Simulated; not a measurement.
# Br4Be2, a composed functional: a self-consistent calculation at fixed positions

Program: an electronic-structure code (development build), plane waves with its own PAW datasets. The cell is strained, with displaced atoms. It was generated, and needn't be a real material.

## Input

Lengths are in Å, energies in eV and positions fractional. Keys for the starting density, mixing and convergence are left out.

```yaml
crystal:
  lattice:
    - [0.042195, 0.024671, 5.471775]
    - [5.599514, 0.043497, 0.042393]
    - [2.819294, 5.286872, -2.691535]
  atoms:
    - { symbol: Br, position: [0.126923, 0.087009, 0.245444] }
    - { symbol: Br, position: [0.882571, 0.903752, 0.762966] }
    - { symbol: Br, position: [0.387235, 0.323668, 0.762988] }
    - { symbol: Br, position: [0.624059, 0.670434, 0.225374] }
    - { symbol: Be, position: [0.253406, 0.989922, 0.010243] }
    - { symbol: Be, position: [0.739647, 0.015351, 0.985437] }
kpoints:
  mp_grid: { grid: [4, 4, 4], shift: [0.0, 0.0, 0.0] }
magnetization:
  spin_polarized: false
scf:
  occupations: { method: gaussian, width: 0.2402 }
  lower_state_search: "off"
hamiltonian:
  pseudopotentials: { kind: paw }
  xc:
    exchange: { pbe: { weight: 1.0, kappa: 0.615, mu: 0.1398 } }
    correlation: pbe
basis:
  ecutwfc: 420
```

## Result

- Free energy: -11136.6932 eV per cell, -1856.1155 eV per atom (its zero depends on the PAW datasets)
- Energy extrapolated to zero smearing: -11136.6932 eV per cell
- Valence electrons: 32
- k-points at the start of the run: 36
- Spin: not polarised

Electrons near each atom are the smooth valence density's integral over a sphere (radii in Å: Br 1.40, Be 1.31). The spheres may overlap, only waves up to 11 Å⁻¹ are summed, and the values aren't ionic charges.

| Atom | Electrons |
|---|---|
| Br 1 | 6.13 |
| Br 2 | 6.14 |
| Br 3 | 6.18 |
| Br 4 | 6.16 |
| Be 5 | 2.15 |
| Be 6 | 2.26 |

Long-wave Fourier components of the smooth valence density, as its integral over the cell times exp(-iG·r), in electrons:

| h k l | d, Å | Re | Im |
|---|---|---|---|
| 0 0 1 | 5.277 | 4.35 | 0.06 |
| 0 1 1 | 4.978 | 5.62 | 0.45 |
| 0 1 0 | 4.915 | 6.07 | 0.13 |
| 1 0 0 | 4.875 | -0.27 | 0.05 |
| 1 0 -1 | 4.840 | -0.15 | 0.52 |
| 1 1 0 | 3.943 | -0.23 | 0.04 |
| 1 -1 -1 | 3.884 | 0.08 | 0.12 |
| 1 1 1 | 3.185 | -12.4 | 0.06 |
| 1 -1 -2 | 3.135 | -11.9 | 0.82 |
| 1 1 -1 | 3.133 | 11.8 | -0.15 |
| 1 -1 0 | 3.121 | 11.6 | -0.66 |
| 0 1 2 | 2.999 | -0.56 | 0.48 |
| 1 0 1 | 2.971 | -0.53 | 0.19 |
| 0 1 -1 | 2.958 | -1.13 | 0.24 |

This state isn't known to be the ground state.
